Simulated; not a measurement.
# H2Ga, r2SCAN: a self-consistent calculation at fixed positions

Program: an electronic-structure code (development build), plane waves with its own PAW datasets. The cell is a known structure type with other elements put in, then strained and with its atoms displaced. It was generated, and needn't be a real material.

## Input

Lengths are in Å, energies in eV and positions fractional. Keys for the starting density, mixing and convergence are left out.

```yaml
crystal:
  lattice:
    - [-0.018054, 2.47325, 2.51959]
    - [2.434323, 0.010985, 2.490551]
    - [2.474895, 2.484783, -0.029587]
  atoms:
    - { symbol: H, position: [0.244762, 0.236866, 0.278226] }
    - { symbol: H, position: [0.71428, 0.779095, 0.760371] }
    - { symbol: Ga, position: [0.980788, 0.030945, 0.970631] }
kpoints:
  mp_grid: { grid: [6, 6, 6], shift: [0.0, 0.5, 0.0] }
magnetization:
  spin_polarized: false
scf:
  occupations: { method: methfessel_paxton, width: 0.0356 }
  lower_state_search: "off"
hamiltonian:
  pseudopotentials: { kind: paw }
  xc: r2scan
basis:
  ecutwfc: 500
```

## Result

- Free energy: -3820.6030 eV per cell, -1273.5343 eV per atom (its zero depends on the PAW datasets)
- Energy extrapolated to zero smearing: -3820.6031 eV per cell
- Valence electrons: 15
- k-points at the start of the run: 108
- Spin: not polarised

Electrons near each atom are the smooth valence density's integral over a sphere (radii in Å: H 0.66, Ga 1.40). The spheres may overlap, only waves up to 11 Å⁻¹ are summed, and the values aren't ionic charges.

| Atom | Electrons |
|---|---|
| H 1 | 0.60 |
| H 2 | 0.60 |
| Ga 3 | 11.72 |

Long-wave Fourier components of the smooth valence density, as its integral over the cell times exp(-iG·r), in electrons:

| h k l | d, Å | Re | Im |
|---|---|---|---|
| 0 0 1 | 2.901 | 8.65 | 1.63 |
| 1 0 0 | 2.883 | 8.66 | 1.05 |
| 1 1 1 | 2.856 | 8.77 | 0.96 |
| 0 1 0 | 2.839 | 8.78 | -1.70 |
| 1 1 0 | 2.519 | 6.93 | -0.71 |
| 1 0 1 | 2.473 | 6.52 | 2.44 |
| 0 1 1 | 2.463 | 6.88 | 0.14 |
| 1 0 -1 | 1.782 | 7.01 | -0.22 |
| 0 1 -1 | 1.765 | 6.53 | -2.28 |
| 2 1 1 | 1.765 | 6.81 | 1.50 |
| 1 1 2 | 1.753 | 6.66 | 1.70 |
| 1 2 1 | 1.741 | 6.87 | -0.58 |
| 1 -1 0 | 1.737 | 6.55 | 2.04 |
| 1 1 -1 | 1.525 | 5.36 | -1.39 |

This state isn't known to be the ground state.
